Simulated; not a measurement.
# HoSn3, a composed functional: a self-consistent calculation at fixed positions

Program: an electronic-structure code (development build), plane waves with its own PAW datasets. The cell matches entry 4343632 of the Crystallography Open Database, at 1.043 times its volume per atom.

## Input

Lengths are in Å, energies in eV and positions fractional. Keys for the starting density, mixing and convergence are left out.

```yaml
crystal:
  lattice:
    - [4.718466, 0.0, 0.0]
    - [0.0, 4.718466, 0.0]
    - [0.0, 0.0, 4.718466]
  atoms:
    - { symbol: Ho, position: [0.0, 0.0, 0.0] }
    - { symbol: Sn, position: [0.0, 0.5, 0.5] }
    - { symbol: Sn, position: [0.5, 0.0, 0.5] }
    - { symbol: Sn, position: [0.5, 0.5, 0.0] }
kpoints:
  mp_grid: { grid: [2, 2, 2], shift: [0, 0, 0] }
magnetization:
  spin_polarized: false
scf:
  occupations: { method: gaussian, width: 0.1012 }
hamiltonian:
  pseudopotentials: { kind: paw }
  xc:
    exchange: pbe
    correlation: pbe
    exx: { coeff: 0.225, omega: 0.122 }
basis:
  ecutwfc: 420
```

## Result

The hybrid ran on the mesh above. Its free energy and density were then corrected to a 4×4×4 mesh, by adding the change that a PBE run showed between the two meshes.

- Free energy: -29400.1012 eV per cell, -7350.0253 eV per atom (its zero depends on the PAW datasets)
- Valence electrons: 63
- Spin: not polarised

Electrons near each atom are the smooth valence density's integral over a sphere (radii in Å: Ho 1.40, Sn 1.40). The spheres may overlap, only waves up to 11 Å⁻¹ are summed, and the values aren't ionic charges.

| Atom | Electrons |
|---|---|
| Ho 1 | 18.82 |
| Sn 2 | 12.20 |
| Sn 3 | 12.17 |
| Sn 4 | 12.21 |

Long-wave Fourier components of the smooth valence density, as its integral over the cell times exp(-iG·r), in electrons:

| h k l | d, Å | Re | Im |
|---|---|---|---|
| 0 0 1 | 4.718 | 6.07 | 0.00 |
| 0 1 0 | 4.718 | 6.02 | 0.00 |
| 1 0 0 | 4.718 | 6.11 | 0.00 |
| 0 1 1 | 3.337 | 5.49 | 0.00 |
| 0 1 -1 | 3.337 | 5.49 | 0.00 |
| 1 0 1 | 3.337 | 5.50 | 0.00 |
| 1 0 -1 | 3.337 | 5.49 | 0.00 |
| 1 1 0 | 3.337 | 5.53 | 0.00 |
| 1 -1 0 | 3.337 | 5.54 | 0.00 |
| 1 1 1 | 2.724 | 34.9 | 0.00 |
| 1 1 -1 | 2.724 | 34.9 | 0.00 |
| 1 -1 1 | 2.724 | 34.9 | 0.00 |
| 1 -1 -1 | 2.724 | 34.9 | 0.00 |
| 0 0 2 | 2.359 | 30.3 | 0.00 |

A later search on this cell and these settings reached a state 144 meV per atom lower, so the state above isn't the ground state.
